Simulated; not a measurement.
# CsTeAg5Se2, r2SCAN50: a self-consistent calculation at fixed positions

Program: an electronic-structure code (development build), plane waves with its own PAW datasets. The cell is a known structure type with other elements put in, at an estimated volume. It was generated, and needn't be a real material.

## Input

Lengths are in Å, energies in eV and positions fractional. Keys for the starting density, mixing and convergence are left out.

```yaml
crystal:
  lattice:
    - [4.372254, 0.0, 0.0]
    - [0.0, 4.372254, 0.0]
    - [0.0, 0.0, 11.45751]
  atoms:
    - { symbol: Cs, position: [0.5, 0.5, 0.5] }
    - { symbol: Te, position: [0.5, 0.5, 0.0] }
    - { symbol: Ag, position: [0.0, 0.0, 0.0] }
    - { symbol: Ag, position: [0.0, 0.5, 0.1962] }
    - { symbol: Ag, position: [0.5, 0.0, 0.1962] }
    - { symbol: Ag, position: [0.0, 0.5, 0.8038] }
    - { symbol: Ag, position: [0.5, 0.0, 0.8038] }
    - { symbol: Se, position: [0.0, 0.0, 0.32073] }
    - { symbol: Se, position: [0.0, 0.0, 0.67927] }
kpoints:
  mp_grid: { grid: [3, 3, 1], shift: [0, 0, 0] }
magnetization:
  spin_polarized: false
scf:
  occupations: { method: fermi_dirac }
hamiltonian:
  pseudopotentials: { kind: paw }
  xc: r2scan50
basis:
  ecutwfc: 500
```

## Result

The hybrid ran on the mesh above. Its free energy and density were then corrected to a 4×4×2 mesh, by adding the change that an r2SCAN run showed between the two meshes.

- Free energy: -61654.0767 eV per cell, -6850.4530 eV per atom (its zero depends on the PAW datasets)
- Valence electrons: 152
- k-points at the start of the run: 3
- Spin: not polarised

Electrons near each atom are the smooth valence density's integral over a sphere (radii in Å: Cs 1.40, Te 1.40, Ag 1.40, Se 1.40). The spheres may overlap, only waves up to 11 Å⁻¹ are summed, and the values aren't ionic charges.

| Atom | Electrons |
|---|---|
| Cs 1 | 6.73 |
| Te 2 | 14.11 |
| Ag 3 | 17.92 |
| Ag 4 | 18.08 |
| Ag 5 | 18.08 |
| Ag 6 | 18.08 |
| Ag 7 | 18.08 |
| Se 8 | 15.14 |
| Se 9 | 15.14 |

Long-wave Fourier components of the smooth valence density, as its integral over the cell times exp(-iG·r), in electrons:

| h k l | d, Å | Re | Im |
|---|---|---|---|
| 0 0 1 | 11.457 | 36.5 | 0.00 |
| 0 0 2 | 5.729 | -33.8 | 0.00 |
| 0 1 0 | 4.372 | 24.6 | 0.00 |
| 1 0 0 | 4.372 | 24.6 | 0.00 |
| 0 1 1 | 4.085 | -3.02 | 0.00 |
| 0 1 -1 | 4.085 | -3.02 | 0.00 |
| 1 0 1 | 4.085 | -3.02 | 0.00 |
| 1 0 -1 | 4.085 | -3.02 | 0.00 |
| 0 0 3 | 3.819 | -3.76 | 0.00 |
| 0 1 2 | 3.476 | -15.5 | 0.00 |
| 0 1 -2 | 3.476 | -15.5 | 0.00 |
| 1 0 2 | 3.476 | -15.5 | 0.00 |
| 1 0 -2 | 3.476 | -15.5 | 0.00 |
| 1 1 0 | 3.092 | -3.90 | 0.00 |

This state isn't known to be the ground state.
